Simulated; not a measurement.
# GaV4Se8, PBE: a self-consistent calculation at fixed positions

Program: an electronic-structure code (development build), plane waves with its own PAW datasets. The cell matches entry 1526225 of the Crystallography Open Database, at 1.002 times its volume per atom.

## Input

Lengths are in Å, energies in eV and positions fractional. Keys for the starting density, mixing and convergence are left out.

```yaml
crystal:
  lattice:
    - [0.0, 5.070992, 5.070992]
    - [5.070992, 0.0, 5.070992]
    - [5.070992, 5.070992, 0.0]
  atoms:
    - { symbol: Ga, position: [0.0, 0.0, 0.0] }
    - { symbol: V, position: [0.6034, 0.6034, 0.6034] }
    - { symbol: V, position: [0.1898, 0.6034, 0.6034] }
    - { symbol: V, position: [0.6034, 0.6034, 0.1898] }
    - { symbol: V, position: [0.6034, 0.1898, 0.6034] }
    - { symbol: Se, position: [0.3678, 0.3678, 0.3678] }
    - { symbol: Se, position: [0.8966, 0.3678, 0.3678] }
    - { symbol: Se, position: [0.3678, 0.3678, 0.8966] }
    - { symbol: Se, position: [0.3678, 0.8966, 0.3678] }
    - { symbol: Se, position: [0.8637, 0.8637, 0.8637] }
    - { symbol: Se, position: [0.4089, 0.8637, 0.8637] }
    - { symbol: Se, position: [0.8637, 0.8637, 0.4089] }
    - { symbol: Se, position: [0.8637, 0.4089, 0.8637] }
kpoints:
  mp_grid: { grid: [3, 3, 3], shift: [0.0, 0.0, 0.0] }
magnetization:
  spin_polarized: false
scf:
  occupations: { method: fermi_dirac }
  lower_state_search: "off"
hamiltonian:
  pseudopotentials: { kind: paw }
  xc: pbe
basis:
  ecutwfc: 420
```

## Result

- Free energy: -59194.6350 eV per cell, -4553.4335 eV per atom (its zero depends on the PAW datasets)
- Energy extrapolated to zero smearing: -59194.4723 eV per cell
- Valence electrons: 193
- k-points at the start of the run: 4
- Spin: not polarised

Electrons near each atom are the smooth valence density's integral over a sphere (radii in Å: Ga 1.40, V 1.40, Se 1.40). The spheres may overlap, only waves up to 11 Å⁻¹ are summed, and the values aren't ionic charges.

| Atom | Electrons |
|---|---|
| Ga 1 | 12.28 |
| V 2 | 12.32 |
| V 3 | 12.32 |
| V 4 | 12.32 |
| V 5 | 12.32 |
| Se 6 | 15.17 |
| Se 7 | 15.17 |
| Se 8 | 15.17 |
| Se 9 | 15.17 |
| Se 10 | 15.10 |
| Se 11 | 15.10 |
| Se 12 | 15.10 |
| Se 13 | 15.10 |

Long-wave Fourier components of the smooth valence density, as its integral over the cell times exp(-iG·r), in electrons:

| h k l | d, Å | Re | Im |
|---|---|---|---|
| 0 0 1 | 5.856 | -12.8 | 11.6 |
| 0 1 0 | 5.856 | -12.8 | 11.6 |
| 1 0 0 | 5.856 | -12.8 | 11.6 |
| 1 1 1 | 5.856 | -12.8 | -11.6 |
| 0 1 1 | 5.071 | 10.1 | 0.00 |
| 1 0 1 | 5.071 | 10.1 | 0.00 |
| 1 1 0 | 5.071 | 10.1 | 0.00 |
| 0 1 -1 | 3.586 | 13.8 | 0.00 |
| 1 0 -1 | 3.586 | 13.8 | 0.00 |
| 1 1 2 | 3.586 | 13.8 | 0.00 |
| 1 2 1 | 3.586 | 13.8 | 0.00 |
| 1 -1 0 | 3.586 | 13.8 | 0.00 |
| 2 1 1 | 3.586 | 13.8 | 0.00 |
| 0 1 2 | 3.058 | 17.0 | 10.6 |

This state isn't known to be the ground state.
